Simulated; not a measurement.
# V2F8, PBE +U: a self-consistent calculation at fixed positions

Program: an electronic-structure code (development build), plane waves with its own PAW datasets. The cell is a known structure type with other elements put in, at an estimated volume. It was generated, and needn't be a real material.

## Input

Lengths are in Å, energies in eV and positions fractional. Keys for the starting density, mixing and convergence are left out.

```yaml
crystal:
  lattice:
    - [0.0, 4.04401604, 0.0]
    - [8.08803208, 0.0, 0.0]
    - [2.02200802, 2.02200802, -4.0241796]
  atoms:
    - { symbol: V, position: [0.0, 0.0, 0.0] }
    - { symbol: V, position: [0.0, 0.5, 0.0] }
    - { symbol: F, position: [0.5, 0.0, 0.0] }
    - { symbol: F, position: [0.5, 0.5, 0.0] }
    - { symbol: F, position: [0.0, 0.25, 0.0] }
    - { symbol: F, position: [0.0, 0.75, 0.0] }
    - { symbol: F, position: [0.2277, 0.11385, 0.5446] }
    - { symbol: F, position: [0.2277, 0.61385, 0.5446] }
    - { symbol: F, position: [0.7723, 0.38615, 0.4554] }
    - { symbol: F, position: [0.7723, 0.88615, 0.4554] }
kpoints:
  mp_grid: { grid: [5, 3, 5], shift: [0.0, 0.5, 0.0] }
magnetization:
  spin_polarized: true
scf:
  occupations: { method: cold, width: 0.0182 }
hamiltonian:
  pseudopotentials: { kind: paw }
  xc: pbe
  hubbard:
    projectors: all-electron-ortho-atomic
    sites: [{ species: V, l: d, u_eff: 6.81 }, { species: F, l: p, u_eff: 0.0 }]
    v: [{ species: [V, F], l: [d, p], v: 1.25, r_cut: 2.199 }]
basis:
  ecutwfc: 420
```

## Result

- Free energy: -12289.7824 eV per cell, -1228.9782 eV per atom (its zero depends on the PAW datasets)
- Energy extrapolated to zero smearing: -12289.7824 eV per cell
- Valence electrons: 82
- k-points at the start of the run: 38 (the crystal's symmetry wasn't imposed)
- Spin: collinear
- Total spin moment of the cell: about 0.0 μB

Electrons near each atom are the smooth valence density's integral over a sphere (radii in Å: V 1.40, F 0.96). The spheres may overlap, only waves up to 11 Å⁻¹ are summed, and the values aren't ionic charges. The spin moments are the program's own, from other spheres that don't overlap.

| Atom | Electrons | Spin moment, μB |
|---|---|---|
| V 1 | 12.64 | 0.85 |
| V 2 | 12.64 | -0.85 |
| F 3 | 6.71 | 0.01 |
| F 4 | 6.71 | -0.01 |
| F 5 | 6.71 | 0.00 |
| F 6 | 6.71 | 0.00 |
| F 7 | 6.64 | -0.06 |
| F 8 | 6.64 | 0.06 |
| F 9 | 6.64 | 0.06 |
| F 10 | 6.64 | -0.06 |

Long-wave Fourier components of the smooth valence density, as its integral over the cell times exp(-iG·r), in electrons:

| h k l | d, Å | Re | Im |
|---|---|---|---|
| 0 0 1 | 4.024 | 19.8 | 0.00 |
| 0 2 0 | 3.614 | 21.1 | 0.00 |
| 0 2 1 | 3.614 | 21.1 | 0.00 |
| 1 0 0 | 3.614 | 21.1 | 0.00 |
| 1 0 1 | 3.614 | 21.1 | 0.00 |
| 1 2 1 | 2.860 | 15.3 | 0.00 |
| 1 -2 0 | 2.860 | 15.3 | 0.00 |
| 1 2 0 | 2.331 | -22.8 | 0.00 |
| 1 2 2 | 2.331 | -22.8 | 0.00 |
| 1 -2 1 | 2.331 | -22.8 | 0.00 |
| 1 -2 -1 | 2.331 | -22.8 | 0.00 |
| 0 2 2 | 2.236 | 5.24 | 0.00 |
| 0 2 -1 | 2.236 | 5.24 | 0.00 |
| 1 0 2 | 2.236 | 5.23 | 0.00 |

This state isn't known to be the ground state.
